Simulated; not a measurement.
# IrO3Ba, r2SCAN: a self-consistent calculation at fixed positions

Program: an electronic-structure code (development build), plane waves with its own PAW datasets. The cell is a known structure type with other elements put in, at an estimated volume. It was generated, and needn't be a real material.

## Input

Lengths are in Å, energies in eV and positions fractional. Keys for the starting density, mixing and convergence are left out.

```yaml
crystal:
  lattice:
    - [3.92463313, 0.0, 0.0]
    - [0.0, 3.92463313, 0.0]
    - [0.0, 0.0, 3.92463313]
  atoms:
    - { symbol: Ir, position: [0.0, 0.0, 0.0], spin: 1.0 }
    - { symbol: O, position: [0.5, 0.0, 0.0] }
    - { symbol: O, position: [0.0, 0.5, 0.0] }
    - { symbol: O, position: [0.0, 0.0, 0.5] }
    - { symbol: Ba, position: [0.5, 0.5, 0.5] }
kpoints:
  mp_grid: { grid: [5, 5, 5], shift: [0.5, 0.5, 0.5] }
magnetization:
  spin_polarized: true
scf:
  occupations: { method: fermi_dirac }
hamiltonian:
  pseudopotentials: { kind: paw }
  xc: r2scan
basis:
  ecutwfc: 500
```

## Result

- Free energy: -19619.5253 eV per cell, -3923.9051 eV per atom (its zero depends on the PAW datasets)
- Energy extrapolated to zero smearing: -19619.4828 eV per cell
- Valence electrons: 45
- k-points at the start of the run: 10
- Spin: collinear, with every site's spin moment under 0.01 μB

Electrons near each atom are the smooth valence density's integral over a sphere (radii in Å: Ir 1.40, O 0.95, Ba 1.40). The spheres may overlap, only waves up to 11 Å⁻¹ are summed, and the values aren't ionic charges.

| Atom | Electrons |
|---|---|
| Ir 1 | 16.73 |
| O 2 | 5.83 |
| O 3 | 5.83 |
| O 4 | 5.83 |
| Ba 5 | 7.48 |

Long-wave Fourier components of the smooth valence density, as its integral over the cell times exp(-iG·r), in electrons:

| h k l | d, Å | Re | Im |
|---|---|---|---|
| 0 0 1 | 3.925 | 11.9 | 0.00 |
| 0 1 0 | 3.925 | 11.9 | 0.00 |
| 1 0 0 | 3.925 | 11.9 | 0.00 |
| 0 1 1 | 2.775 | 7.67 | 0.00 |
| 0 1 -1 | 2.775 | 7.67 | 0.00 |
| 1 0 1 | 2.775 | 7.67 | 0.00 |
| 1 0 -1 | 2.775 | 7.67 | 0.00 |
| 1 1 0 | 2.775 | 7.67 | 0.00 |
| 1 -1 0 | 2.775 | 7.67 | 0.00 |
| 1 1 1 | 2.266 | -5.28 | 0.00 |
| 1 1 -1 | 2.266 | -5.28 | 0.00 |
| 1 -1 1 | 2.266 | -5.28 | 0.00 |
| 1 -1 -1 | 2.266 | -5.28 | 0.00 |
| 0 0 2 | 1.962 | 15.2 | 0.00 |

This state isn't known to be the ground state.
